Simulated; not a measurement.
# O4Co2Cl5, r2SCAN: a self-consistent calculation at fixed positions

Program: an electronic-structure code (development build), plane waves with its own PAW datasets. The cell is a known structure type with other elements put in, at an estimated volume, with no exact symmetry. It was generated, and needn't be a real material.

## Input

Lengths are in Å, energies in eV and positions fractional. Keys for the starting density, mixing and convergence are left out.

```yaml
crystal:
  lattice:
    - [5.752233, 0.0, 0.0]
    - [-0.522159, 5.96828, 0.0]
    - [-1.390597, 2.50653, 7.205736]
  atoms:
    - { symbol: O, position: [0.126, 0.462, 0.532] }
    - { symbol: Co, position: [0.3456, 0.5362, 0.4391] }
    - { symbol: Cl, position: [0.5956, 0.7019, 0.5981] }
    - { symbol: Cl, position: [0.9508, 0.0316, 0.2733] }
    - { symbol: Cl, position: [0.1546, 0.8725, 0.803] }
    - { symbol: O, position: [0.51, 0.291, 0.439] }
    - { symbol: Cl, position: [0.7808, 0.6601, 0.0717] }
    - { symbol: O, position: [0.856, 0.213, 0.848] }
    - { symbol: O, position: [0.311, 0.741, 0.209] }
    - { symbol: Co, position: [0.0, 0.0, 0.0] }
    - { symbol: Cl, position: [0.3276, 0.2342, 0.0077] }
kpoints:
  mp_grid: { grid: [3, 3, 3], shift: [0.0, 0.0, 0.5] }
magnetization:
  spin_polarized: false
scf:
  occupations: { method: fermi_dirac, width: 0.0164 }
  lower_state_search: "off"
hamiltonian:
  pseudopotentials: { kind: paw }
  xc: r2scan
total_charge: 1
basis:
  ecutwfc: 500
```

## Result

- Free energy: -17943.7605 eV per cell, -1631.2510 eV per atom (its zero depends on the PAW datasets)
- Energy extrapolated to zero smearing: -17943.7484 eV per cell
- Valence electrons: 92
- k-points at the start of the run: 14
- Spin: not polarised

Electrons near each atom are the smooth valence density's integral over a sphere (radii in Å: O 0.95, Co 1.39, Cl 1.28). The spheres may overlap, only waves up to 11 Å⁻¹ are summed, and the values aren't ionic charges.

| Atom | Electrons |
|---|---|
| O 1 | 5.59 |
| Co 2 | 18.50 |
| Cl 3 | 6.03 |
| Cl 4 | 5.97 |
| Cl 5 | 5.97 |
| O 6 | 5.28 |
| Cl 7 | 5.96 |
| O 8 | 5.47 |
| O 9 | 5.36 |
| Co 10 | 17.64 |
| Cl 11 | 5.95 |

Long-wave Fourier components of the smooth valence density, as its integral over the cell times exp(-iG·r), in electrons:

| h k l | d, Å | Re | Im |
|---|---|---|---|
| 0 0 1 | 7.206 | 2.83 | -7.46 |
| 1 0 0 | 5.657 | 8.62 | -16.0 |
| 0 1 0 | 5.637 | 0.06 | 4.48 |
| 0 1 1 | 5.380 | 38.2 | 1.99 |
| 1 0 -1 | 4.841 | 32.9 | 6.19 |
| 1 -1 -1 | 4.220 | 6.55 | -13.2 |
| 1 0 1 | 4.140 | 20.2 | 16.6 |
| 1 -1 0 | 4.051 | 23.8 | 13.0 |
| 1 1 0 | 3.937 | 29.4 | 8.28 |
| 0 1 -1 | 3.866 | 28.9 | -6.60 |
| 1 1 1 | 3.640 | 12.3 | -18.1 |
| 0 1 2 | 3.624 | 2.87 | -7.86 |
| 0 0 2 | 3.603 | 25.8 | 8.97 |
| 1 -1 -2 | 3.335 | 26.7 | 5.14 |

This state isn't known to be the ground state.
